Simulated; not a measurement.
# Cs4F4, r2SCAN with spin-orbit coupling: a self-consistent calculation at fixed positions

Program: an electronic-structure code (development build), plane waves with its own PAW datasets. The cell is strained, with displaced atoms. It was generated, and needn't be a real material.

## Input

Lengths are in Å, energies in eV and positions fractional. Keys for the starting density, mixing and convergence are left out.

```yaml
crystal:
  lattice:
    - [-3.084781, 3.103275, 6.153548]
    - [3.111242, -3.052559, 6.141421]
    - [3.084067, 3.063973, 0.019294]
  atoms:
    - { symbol: Cs, position: [0.99602, 0.991892, 0.956454] }
    - { symbol: Cs, position: [0.003477, 0.477398, 0.533876] }
    - { symbol: Cs, position: [0.510326, 0.977771, 0.507294] }
    - { symbol: Cs, position: [0.527093, 0.475795, 0.996712] }
    - { symbol: F, position: [0.280494, 0.238669, 0.000838] }
    - { symbol: F, position: [0.258772, 0.778602, 0.436903] }
    - { symbol: F, position: [0.735576, 0.264694, 0.502236] }
    - { symbol: F, position: [0.739996, 0.761493, 0.042475] }
kpoints:
  mp_grid: { grid: [3, 3, 4], shift: [0.0, 0.0, 0.0] }
magnetization:
  noncollinear: true
  spin_orbit: true
scf:
  occupations: { method: fermi_dirac, width: 0.1114 }
hamiltonian:
  pseudopotentials: { kind: paw_fr }
  xc: r2scan
basis:
  ecutwfc: 500
```

## Result

- Free energy: -25942.1147 eV per cell, -3242.7643 eV per atom (its zero depends on the PAW datasets)
- Energy extrapolated to zero smearing: -25942.1147 eV per cell
- Valence electrons: 64
- k-points at the start of the run: 19
- Spin: spinor wavefunctions, with every site's spin moment under 0.01 μB

Electrons near each atom are the smooth valence density's integral over a sphere (radii in Å: Cs 1.40, F 0.96). The spheres may overlap, only waves up to 11 Å⁻¹ are summed, and the values aren't ionic charges.

| Atom | Electrons |
|---|---|
| Cs 1 | 6.68 |
| Cs 2 | 6.68 |
| Cs 3 | 6.70 |
| Cs 4 | 6.70 |
| F 5 | 6.69 |
| F 6 | 6.69 |
| F 7 | 6.70 |
| F 8 | 6.69 |

Long-wave Fourier components of the smooth valence density, as the integral over the cell of the density times exp(-iG·r), in electrons:

| h k l | d, Å | Re | Im |
|---|---|---|---|
| 1 0 0 | 7.130 | -2.77 | 1.76 |
| 0 1 0 | 7.111 | 1.73 | -0.80 |
| 1 1 0 | 6.147 | -0.10 | -1.63 |
| 1 -1 0 | 4.367 | -0.20 | -2.68 |
| 0 0 1 | 4.347 | 0.21 | -1.35 |
| 0 1 1 | 3.726 | 4.29 | -0.30 |
| 2 1 0 | 3.714 | 0.00 | 0.79 |
| 1 0 -1 | 3.712 | 0.24 | -1.93 |
| 1 0 1 | 3.711 | -1.61 | 2.05 |
| 1 2 0 | 3.706 | 1.64 | -0.29 |
| 0 1 -1 | 3.692 | -3.92 | 0.05 |
| 2 0 0 | 3.565 | -7.90 | -0.75 |
| 1 1 1 | 3.564 | -8.14 | 2.65 |
| 0 2 0 | 3.555 | -8.16 | 7.08 |

This state isn't known to be the ground state.
